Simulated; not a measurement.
# K2HgO2, a composed functional: a self-consistent calculation at fixed positions

Program: an electronic-structure code (development build), plane waves with its own PAW datasets. The cell is strained, with displaced atoms. It was generated, and needn't be a real material.

## Input

Lengths are in Å, energies in eV and positions fractional. Keys for the starting density, mixing and convergence are left out.

```yaml
crystal:
  lattice:
    - [0.035697, 3.807953, -0.051805]
    - [3.86664, 0.035697, 0.010094]
    - [1.933335, 2.013354, -7.031343]
  atoms:
    - { symbol: K, position: [0.323742, 0.329101, 0.335185] }
    - { symbol: K, position: [0.659291, 0.678199, 0.661148] }
    - { symbol: Hg, position: [0.007146, 0.004209, 0.01254] }
    - { symbol: O, position: [0.139385, 0.142543, 0.707633] }
    - { symbol: O, position: [0.808713, 0.831626, 0.304296] }
kpoints:
  mp_grid: { grid: [5, 5, 3], shift: [0.0, 0.5, 0.0] }
magnetization:
  spin_polarized: false
scf:
  occupations: { method: methfessel_paxton, width: 0.0693 }
  lower_state_search: "off"
hamiltonian:
  pseudopotentials: { kind: paw }
  xc:
    exchange: { pbe: { weight: 1.0, kappa: 0.846, mu: 0.2481 } }
    correlation: lda
basis:
  ecutwfc: 420
```

## Result

- Free energy: -18243.2536 eV per cell, -3648.6507 eV per atom (its zero depends on the PAW datasets)
- Energy extrapolated to zero smearing: -18243.2536 eV per cell
- Valence electrons: 50
- k-points at the start of the run: 38
- Spin: not polarised

Electrons near each atom are the smooth valence density's integral over a sphere (radii in Å: K 1.40, Hg 1.40, O 0.95). The spheres may overlap, only waves up to 11 Å⁻¹ are summed, and the values aren't ionic charges.

| Atom | Electrons |
|---|---|
| K 1 | 7.91 |
| K 2 | 7.92 |
| Hg 3 | 18.65 |
| O 4 | 5.55 |
| O 5 | 5.60 |

Long-wave Fourier components of the smooth valence density, as the integral over the cell of the density times exp(-iG·r), in electrons:

| h k l | d, Å | Re | Im |
|---|---|---|---|
| 0 0 1 | 7.008 | 6.28 | -1.35 |
| 0 1 0 | 3.732 | 14.8 | 0.21 |
| 0 1 1 | 3.722 | 14.5 | -1.18 |
| 1 0 1 | 3.699 | 15.3 | -1.31 |
| 1 0 0 | 3.649 | 13.6 | -0.12 |
| 0 0 2 | 3.504 | 0.08 | -1.69 |
| 1 0 2 | 2.990 | 14.1 | -2.45 |
| 0 1 -1 | 2.987 | 13.9 | -0.74 |
| 0 1 2 | 2.971 | 13.8 | -2.31 |
| 1 0 -1 | 2.913 | 13.6 | -0.92 |
| 1 1 1 | 2.738 | 28.8 | 0.38 |
| 1 -1 0 | 2.687 | 28.6 | 1.16 |
| 1 1 2 | 2.564 | 4.93 | -2.89 |
| 1 1 0 | 2.537 | 2.59 | -1.70 |

This state isn't known to be the ground state.
